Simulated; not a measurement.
# Ag2Se4Al2Cu, r2SCAN: a self-consistent calculation at fixed positions

Program: an electronic-structure code (development build), plane waves with its own PAW datasets. The cell is a crystal's, with a point defect. It was generated, and needn't be a real material.

## Input

Lengths are in Å, energies in eV and positions fractional. Keys for the starting density, mixing and convergence are left out.

```yaml
crystal:
  lattice:
    - [-0.004561, 5.988254, 0.000888]
    - [5.997947, -0.004561, -0.000412]
    - [2.997065, 2.991045, -5.414413]
  atoms:
    - { symbol: Ag, position: [0.007523, 0.018021, 0.003941] }
    - { symbol: Ag, position: [0.742529, 0.279642, 0.511221] }
    - { symbol: Se, position: [0.374369, 0.394859, 0.752084] }
    - { symbol: Se, position: [0.60487, 0.146182, 0.248045] }
    - { symbol: Se, position: [0.868444, 0.862957, 0.757903] }
    - { symbol: Se, position: [0.136812, 0.620782, 0.255252] }
    - { symbol: Al, position: [0.488469, 0.485322, 0.009036] }
    - { symbol: Al, position: [0.238472, 0.759972, 0.504824] }
    - { symbol: Cu, position: [0.254511, 0.221606, 0.527556] }
kpoints:
  mp_grid: { grid: [4, 4, 4], shift: [0.0, 0.0, 0.5] }
magnetization:
  spin_polarized: false
scf:
  occupations: { method: fermi_dirac }
  lower_state_search: "off"
hamiltonian:
  pseudopotentials: { kind: paw }
  xc: r2scan
basis:
  ecutwfc: 500
```

## Result

- Free energy: -44835.1436 eV per cell, -4981.6826 eV per atom (its zero depends on the PAW datasets)
- Energy extrapolated to zero smearing: -44835.0963 eV per cell
- Valence electrons: 127
- k-points at the start of the run: 32
- Spin: not polarised

Electrons near each atom are the smooth valence density's integral over a sphere (radii in Å: Ag 1.40, Se 1.40, Al 1.40, Cu 1.40). The spheres may overlap, only waves up to 11 Å⁻¹ are summed, and the values aren't ionic charges.

| Atom | Electrons |
|---|---|
| Ag 1 | 18.20 |
| Ag 2 | 18.22 |
| Se 3 | 15.36 |
| Se 4 | 15.30 |
| Se 5 | 15.21 |
| Se 6 | 15.27 |
| Al 7 | 2.22 |
| Al 8 | 2.05 |
| Cu 9 | 18.70 |

Long-wave Fourier components of the smooth valence density, as its integral over the cell times exp(-iG·r), in electrons:

| h k l | d, Å | Re | Im |
|---|---|---|---|
| 0 0 1 | 5.415 | -16.4 | 3.75 |
| 0 1 1 | 5.247 | 15.8 | 28.9 |
| 0 1 0 | 5.247 | 11.2 | -32.9 |
| 1 0 0 | 5.241 | 11.3 | -4.99 |
| 1 0 1 | 5.240 | 15.2 | 3.26 |
| 1 -1 0 | 4.241 | 16.9 | -6.92 |
| 1 1 1 | 4.234 | 16.6 | 0.03 |
| 1 -1 -1 | 3.339 | 16.4 | -40.1 |
| 1 -1 1 | 3.338 | 12.1 | 54.3 |
| 1 1 0 | 3.336 | 13.7 | 40.1 |
| 1 1 2 | 3.335 | 10.0 | -49.9 |
| 0 1 2 | 3.093 | 7.23 | -29.0 |
| 0 1 -1 | 3.093 | 12.2 | 25.2 |
| 1 0 -1 | 3.092 | 13.6 | 1.26 |

This state isn't known to be the ground state.
